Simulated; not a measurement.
# Rb4O5Cs2Fe2, r2SCAN: a self-consistent calculation at fixed positions

Program: an electronic-structure code (development build), plane waves with its own PAW datasets. The cell is a known structure type with other elements put in, then strained and with its atoms displaced. It was generated, and needn't be a real material.

## Input

Lengths are in Å, energies in eV and positions fractional. Keys for the starting density, mixing and convergence are left out.

```yaml
crystal:
  lattice:
    - [3.680426, 5.900276, 0.021043]
    - [3.675803, -5.897404, -0.011972]
    - [0.214506, -0.020193, -7.165822]
  atoms:
    - { symbol: Rb, position: [0.765193, 0.223143, 0.001955] }
    - { symbol: Rb, position: [0.224417, 0.780015, 0.993035] }
    - { symbol: O, position: [0.581455, 0.853473, 0.768063] }
    - { symbol: O, position: [0.143583, 0.424488, 0.21439] }
    - { symbol: O, position: [0.424884, 0.133147, 0.218455] }
    - { symbol: O, position: [0.854095, 0.576537, 0.774902] }
    - { symbol: Cs, position: [0.314533, 0.315636, 0.809549] }
    - { symbol: Cs, position: [0.668623, 0.666051, 0.199791] }
    - { symbol: Fe, position: [0.189851, 0.192221, 0.321633] }
    - { symbol: Fe, position: [0.813988, 0.810379, 0.660367] }
    - { symbol: O, position: [0.995042, 0.013305, 0.51014] }
    - { symbol: Rb, position: [0.245498, 0.740351, 0.507397] }
    - { symbol: Rb, position: [0.758088, 0.253634, 0.498482] }
kpoints:
  mp_grid: { grid: [3, 3, 3], shift: [0.0, 0.5, 0.0] }
magnetization:
  spin_polarized: false
scf:
  occupations: { method: fermi_dirac }
  lower_state_search: "off"
hamiltonian:
  pseudopotentials: { kind: paw }
  xc: r2scan
basis:
  ecutwfc: 500
```

## Result

- Free energy: -36297.9839 eV per cell, -2792.1526 eV per atom (its zero depends on the PAW datasets)
- Energy extrapolated to zero smearing: -36297.7668 eV per cell
- Valence electrons: 116
- k-points at the start of the run: 14
- Spin: not polarised

Electrons near each atom are the smooth valence density's integral over a sphere (radii in Å: Rb 1.40, O 0.95, Cs 1.40, Fe 1.40). The spheres may overlap, only waves up to 11 Å⁻¹ are summed, and the values aren't ionic charges.

| Atom | Electrons |
|---|---|
| Rb 1 | 7.52 |
| Rb 2 | 7.51 |
| O 3 | 5.57 |
| O 4 | 5.57 |
| O 5 | 5.56 |
| O 6 | 5.57 |
| Cs 7 | 6.69 |
| Cs 8 | 6.69 |
| Fe 9 | 15.85 |
| Fe 10 | 16.27 |
| O 11 | 5.67 |
| Rb 12 | 7.49 |
| Rb 13 | 7.49 |

Long-wave Fourier components of the smooth valence density, as its integral over the cell times exp(-iG·r), in electrons:

| h k l | d, Å | Re | Im |
|---|---|---|---|
| 0 0 1 | 7.166 | -11.3 | 0.05 |
| 1 0 0 | 6.243 | 10.2 | 0.05 |
| 0 1 0 | 6.238 | 9.30 | -0.62 |
| 1 -1 0 | 5.899 | 15.6 | 0.45 |
| 0 1 1 | 4.770 | -37.2 | -1.13 |
| 1 0 1 | 4.758 | -37.3 | -1.22 |
| 1 0 -1 | 4.658 | 15.0 | -3.05 |
| 0 1 -1 | 4.643 | 17.5 | -2.07 |
| 1 -1 -1 | 4.567 | -15.5 | -1.31 |
| 1 -1 1 | 4.542 | -14.8 | -1.68 |
| 1 1 0 | 3.677 | -16.1 | -0.38 |
| 0 0 2 | 3.583 | -12.9 | -3.20 |
| 2 -1 0 | 3.469 | 10.6 | 0.43 |
| 1 -2 0 | 3.466 | 8.92 | 0.29 |

This state isn't known to be the ground state.
